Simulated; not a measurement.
# Cd4Te4, r2SCAN: a self-consistent calculation at fixed positions

Program: an electronic-structure code (development build), plane waves with its own PAW datasets. The cell is a known structure type with other elements put in, at an estimated volume. It was generated, and needn't be a real material.

## Input

Lengths are in Å, energies in eV and positions fractional. Keys for the starting density, mixing and convergence are left out.

```yaml
crystal:
  lattice:
    - [-4.134501, 4.134501, 3.608666]
    - [4.134501, -4.134501, 3.608666]
    - [4.134501, 4.134501, -3.608666]
  atoms:
    - { symbol: Cd, position: [0.25, 0.25, 0.0] }
    - { symbol: Cd, position: [0.75, 0.75, 0.0] }
    - { symbol: Cd, position: [0.75, 0.25, 0.5] }
    - { symbol: Cd, position: [0.25, 0.75, 0.5] }
    - { symbol: Te, position: [0.679, 0.179, 0.858] }
    - { symbol: Te, position: [0.179, 0.321, 0.5] }
    - { symbol: Te, position: [0.321, 0.821, 0.142] }
    - { symbol: Te, position: [0.821, 0.679, 0.5] }
kpoints:
  mp_grid: { grid: [4, 4, 3], shift: [0.0, 0.0, 0.0] }
magnetization:
  spin_polarized: false
scf:
  occupations: { method: fermi_dirac }
  lower_state_search: "off"
hamiltonian:
  pseudopotentials: { kind: paw }
  xc: r2scan
basis:
  ecutwfc: 500
```

## Result

- Free energy: -61052.7686 eV per cell, -7631.5961 eV per atom (its zero depends on the PAW datasets)
- Energy extrapolated to zero smearing: -61052.7206 eV per cell
- Valence electrons: 144
- k-points at the start of the run: 17
- Spin: not polarised

Electrons near each atom are the smooth valence density's integral over a sphere (radii in Å: Cd 1.40, Te 1.40). The spheres may overlap, only waves up to 11 Å⁻¹ are summed, and the values aren't ionic charges.

| Atom | Electrons |
|---|---|
| Cd 1 | 18.38 |
| Cd 2 | 18.38 |
| Cd 3 | 18.80 |
| Cd 4 | 18.80 |
| Te 5 | 14.10 |
| Te 6 | 14.10 |
| Te 7 | 14.10 |
| Te 8 | 14.10 |

Long-wave Fourier components of the smooth valence density, as its integral over the cell times exp(-iG·r), in electrons:

| h k l | d, Å | Re | Im |
|---|---|---|---|
| 0 0 1 | 5.847 | -10.3 | 0.00 |
| 1 -1 0 | 5.847 | -10.3 | 0.00 |
| 1 -1 1 | 4.135 | 33.8 | 0.00 |
| 1 -1 -1 | 4.135 | 33.8 | 0.00 |
| 1 1 -1 | 3.609 | -16.2 | 0.00 |
| 0 1 1 | 3.291 | 28.5 | 0.00 |
| 0 1 -2 | 3.291 | -28.5 | 0.00 |
| 1 0 1 | 3.291 | -28.5 | 0.00 |
| 1 0 -2 | 3.291 | 28.5 | 0.00 |
| 1 -2 0 | 3.291 | -28.5 | 0.00 |
| 1 -2 1 | 3.291 | 28.5 | 0.00 |
| 2 -1 0 | 3.291 | 28.5 | 0.00 |
| 2 -1 -1 | 3.291 | -28.5 | 0.00 |
| 0 2 -1 | 3.071 | -7.02 | 0.00 |

This state isn't known to be the ground state.
